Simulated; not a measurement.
# O6Li2I2, PBE with spin-orbit coupling: a self-consistent calculation at fixed positions

Program: an electronic-structure code (development build), plane waves with its own PAW datasets. The cell is strained, with displaced atoms. It was generated, and needn't be a real material. It carries a charge of +1 e.

## Input

Lengths are in Å, energies in eV and positions fractional. Keys for the starting density, mixing and convergence are left out.

```yaml
crystal:
  lattice:
    - [5.549966, -0.014657, -0.051741]
    - [-2.787677, 4.622022, -0.01505]
    - [-0.048832, -0.044594, 5.140451]
  atoms:
    - { symbol: O, position: [0.321569, 0.07082, 0.954688] }
    - { symbol: O, position: [0.297335, 0.342004, 0.402484] }
    - { symbol: O, position: [0.959026, 0.250197, 0.961778] }
    - { symbol: O, position: [0.627841, 0.886329, 0.405492] }
    - { symbol: O, position: [0.765895, 0.689602, 0.925145] }
    - { symbol: O, position: [0.104928, 0.792438, 0.442162] }
    - { symbol: Li, position: [0.945845, 0.954971, 0.6472] }
    - { symbol: Li, position: [0.988284, 0.95507, 0.163995] }
    - { symbol: I, position: [0.296231, 0.664866, 0.211107] }
    - { symbol: I, position: [0.70061, 0.380003, 0.78248] }
kpoints:
  mp_grid: { grid: [4, 4, 4], shift: [0.5, 0.5, 0.0] }
magnetization:
  noncollinear: true
  spin_orbit: true
scf:
  occupations: { method: fermi_dirac }
hamiltonian:
  pseudopotentials: { kind: paw_fr }
  xc: pbe
total_charge: 1
basis:
  ecutwfc: 420
```

## Result

- Free energy: -18842.6699 eV per cell, -1884.2670 eV per atom (its zero depends on the PAW datasets)
- Energy extrapolated to zero smearing: -18842.5725 eV per cell
- Valence electrons: 75
- k-points at the start of the run: 32
- Spin: spinor wavefunctions, with every site's spin moment under 0.01 μB

Electrons near each atom are the smooth valence density's integral over a sphere (radii in Å: O 0.95, Li 1.40, I 1.40). The spheres may overlap, only waves up to 11 Å⁻¹ are summed, and the values aren't ionic charges.

| Atom | Electrons |
|---|---|
| O 1 | 5.47 |
| O 2 | 5.45 |
| O 3 | 5.51 |
| O 4 | 5.63 |
| O 5 | 5.89 |
| O 6 | 5.59 |
| Li 7 | 3.54 |
| Li 8 | 4.09 |
| I 9 | 15.31 |
| I 10 | 15.54 |

Long-wave Fourier components of the smooth valence density, as the integral over the cell of the density times exp(-iG·r), in electrons:

| h k l | d, Å | Re | Im |
|---|---|---|---|
| 0 0 1 | 5.139 | 7.00 | -2.93 |
| 1 -1 0 | 4.768 | -3.70 | -3.29 |
| 1 0 0 | 4.744 | -0.92 | -1.87 |
| 0 1 0 | 4.614 | -6.10 | 5.04 |
| 1 0 -1 | 3.530 | 25.7 | 2.51 |
| 1 -1 -1 | 3.508 | -22.4 | -5.53 |
| 1 -1 1 | 3.483 | 18.0 | -1.03 |
| 0 1 -1 | 3.464 | -19.8 | -2.51 |
| 1 0 1 | 3.443 | -21.8 | 5.75 |
| 0 1 1 | 3.404 | 14.5 | -8.66 |
| 2 -1 0 | 2.775 | 10.8 | 3.03 |
| 1 -2 0 | 2.697 | 10.4 | 2.81 |
| 1 1 0 | 2.684 | 10.0 | -2.22 |
| 0 0 2 | 2.570 | -1.95 | 13.2 |

A later search on this cell and these settings reached a state 6.1 meV per atom lower, so the state above isn't the ground state.
